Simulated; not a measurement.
# YbIn5Co, r2SCAN +U: a self-consistent calculation at fixed positions

Program: an electronic-structure code (development build), plane waves with its own PAW datasets. The cell is strained, with displaced atoms. It was generated, and needn't be a real material.

## Input

Lengths are in Å, energies in eV and positions fractional. Keys for the starting density, mixing and convergence are left out.

```yaml
crystal:
  lattice:
    - [4.61182, 0.158924, 0.035989]
    - [0.158924, 4.42943, 0.133231]
    - [0.058676, 0.217219, 7.690614]
  atoms:
    - { symbol: Yb, position: [0.01232, 0.974743, 0.004846], spin: 1.0 }
    - { symbol: In, position: [0.447457, 0.50875, 0.996388] }
    - { symbol: In, position: [0.493504, 0.989874, 0.301521] }
    - { symbol: In, position: [0.99734, 0.484795, 0.31204] }
    - { symbol: In, position: [0.521341, 0.011112, 0.678593] }
    - { symbol: In, position: [0.973097, 0.471179, 0.706004] }
    - { symbol: Co, position: [0.022791, 0.037319, 0.52247], spin: -3.0 }
kpoints:
  mp_grid: { grid: [4, 4, 3], shift: [0.5, 0.5, 0.5] }
magnetization:
  spin_polarized: true
scf:
  occupations: { method: fermi_dirac }
hamiltonian:
  pseudopotentials: { kind: paw }
  xc: r2scan
  hubbard:
    projectors: all-electron-ortho-atomic
    sites:
      - { species: Co, l: d, u_eff: 5.27 }
      - { species: Yb, l: f, u_eff: 3.04 }
basis:
  ecutwfc: 500
```

## Result

- Free energy: -46995.2325 eV per cell, -6713.6046 eV per atom (its zero depends on the PAW datasets)
- Energy extrapolated to zero smearing: -46995.1846 eV per cell
- Valence electrons: 106
- k-points at the start of the run: 24
- Spin: collinear
- Total spin moment of the cell: about -1.8 μB

Electrons near each atom are the smooth valence density's integral over a sphere (radii in Å: Yb 1.40, In 1.40, Co 1.39). The spheres may overlap, only waves up to 11 Å⁻¹ are summed, and the values aren't ionic charges. The spin moments are the program's own, from other spheres that don't overlap.

| Atom | Electrons | Spin moment, μB |
|---|---|---|
| Yb 1 | 22.18 | 0.01 |
| In 2 | 11.52 | 0.01 |
| In 3 | 11.51 | 0.01 |
| In 4 | 11.56 | 0.01 |
| In 5 | 11.58 | 0.01 |
| In 6 | 11.60 | 0.01 |
| Co 7 | 16.62 | -1.88 |

Long-wave Fourier components of the smooth valence density, as its integral over the cell times exp(-iG·r), in electrons:

| h k l | d, Å | Re | Im |
|---|---|---|---|
| 0 0 1 | 7.680 | 1.63 | 1.74 |
| 1 0 0 | 4.603 | 25.0 | -4.14 |
| 0 1 0 | 4.416 | 24.0 | -2.50 |
| 1 0 1 | 3.970 | -5.44 | -1.46 |
| 0 1 1 | 3.927 | -2.71 | 8.14 |
| 1 0 -1 | 3.927 | -0.40 | -5.30 |
| 0 0 2 | 3.840 | 14.0 | -4.65 |
| 0 1 -1 | 3.736 | -7.45 | 6.99 |
| 1 1 0 | 3.304 | 5.43 | -4.18 |
| 1 1 1 | 3.094 | 23.3 | 10.7 |
| 1 -1 0 | 3.081 | 5.14 | 1.55 |
| 0 1 2 | 2.984 | 19.8 | -5.68 |
| 1 1 -1 | 2.979 | 22.1 | 6.71 |
| 1 0 2 | 2.967 | 21.2 | -9.08 |

This state isn't known to be the ground state.
